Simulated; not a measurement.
# Mn2Si2Gd2, PBE +U: a self-consistent calculation at fixed positions

Program: an electronic-structure code (development build), plane waves with its own PAW datasets. The cell is a known structure type with other elements put in, at an estimated volume. It was generated, and needn't be a real material.

## Input

Lengths are in Å, energies in eV and positions fractional. Keys for the starting density, mixing and convergence are left out.

```yaml
crystal:
  lattice:
    - [4.21693756, 0.0, 0.0]
    - [0.0, 4.21693756, 0.0]
    - [0.0, 0.0, 6.6553435]
  atoms:
    - { symbol: Mn, position: [0.75, 0.25, 0.0] }
    - { symbol: Mn, position: [0.25, 0.75, 0.0] }
    - { symbol: Si, position: [0.25, 0.25, 0.175] }
    - { symbol: Si, position: [0.75, 0.75, 0.825] }
    - { symbol: Gd, position: [0.25, 0.25, 0.679] }
    - { symbol: Gd, position: [0.75, 0.75, 0.321] }
kpoints:
  mp_grid: { grid: [4, 4, 3], shift: [0.0, 0.0, 0.5] }
magnetization:
  spin_polarized: true
scf:
  occupations: { method: gaussian, width: 0.0347 }
hamiltonian:
  pseudopotentials: { kind: paw }
  xc: pbe
  hubbard:
    projectors: all-electron-ortho-atomic
    sites:
      - { species: Gd, l: f, u_eff: 5.28 }
      - { species: Mn, l: d, u_eff: 6.23 }
basis:
  ecutwfc: 420
```

## Result

- Free energy: -27729.5861 eV per cell, -4621.5977 eV per atom (its zero depends on the PAW datasets)
- Energy extrapolated to zero smearing: -27729.5852 eV per cell
- Valence electrons: 74
- k-points at the start of the run: 26 (the crystal's symmetry wasn't imposed)
- Spin: collinear
- Total spin moment of the cell: about 6.7 μB

Electrons near each atom are the smooth valence density's integral over a sphere (radii in Å: Mn 1.40, Si 1.40, Gd 1.40). The spheres may overlap, only waves up to 11 Å⁻¹ are summed, and the values aren't ionic charges. The spin moments are the program's own, from other spheres that don't overlap.

| Atom | Electrons | Spin moment, μB |
|---|---|---|
| Mn 1 | 14.63 | -3.95 |
| Mn 2 | 14.63 | -3.95 |
| Si 3 | 3.68 | 0.04 |
| Si 4 | 3.68 | 0.04 |
| Gd 5 | 15.75 | 7.22 |
| Gd 6 | 15.75 | 7.22 |

Long-wave Fourier components of the smooth valence density, as its integral over the cell times exp(-iG·r), in electrons:

| h k l | d, Å | Re | Im |
|---|---|---|---|
| 0 0 1 | 6.655 | 16.8 | 0.00 |
| 0 1 1 | 3.562 | 18.4 | 0.00 |
| 0 1 -1 | 3.562 | -18.4 | 0.00 |
| 1 0 1 | 3.562 | 18.4 | 0.00 |
| 1 0 -1 | 3.562 | -18.4 | 0.00 |
| 0 0 2 | 3.328 | 5.92 | 0.00 |
| 1 1 0 | 2.982 | -2.22 | 0.00 |
| 1 -1 0 | 2.982 | 2.22 | 0.00 |
| 1 1 1 | 2.721 | 26.8 | 0.00 |
| 1 1 -1 | 2.721 | 26.8 | 0.00 |
| 1 -1 1 | 2.721 | -26.8 | 0.00 |
| 1 -1 -1 | 2.721 | -26.8 | 0.00 |
| 0 1 2 | 2.612 | -15.2 | 0.00 |
| 0 1 -2 | 2.612 | 15.2 | 0.00 |

This state isn't known to be the ground state.
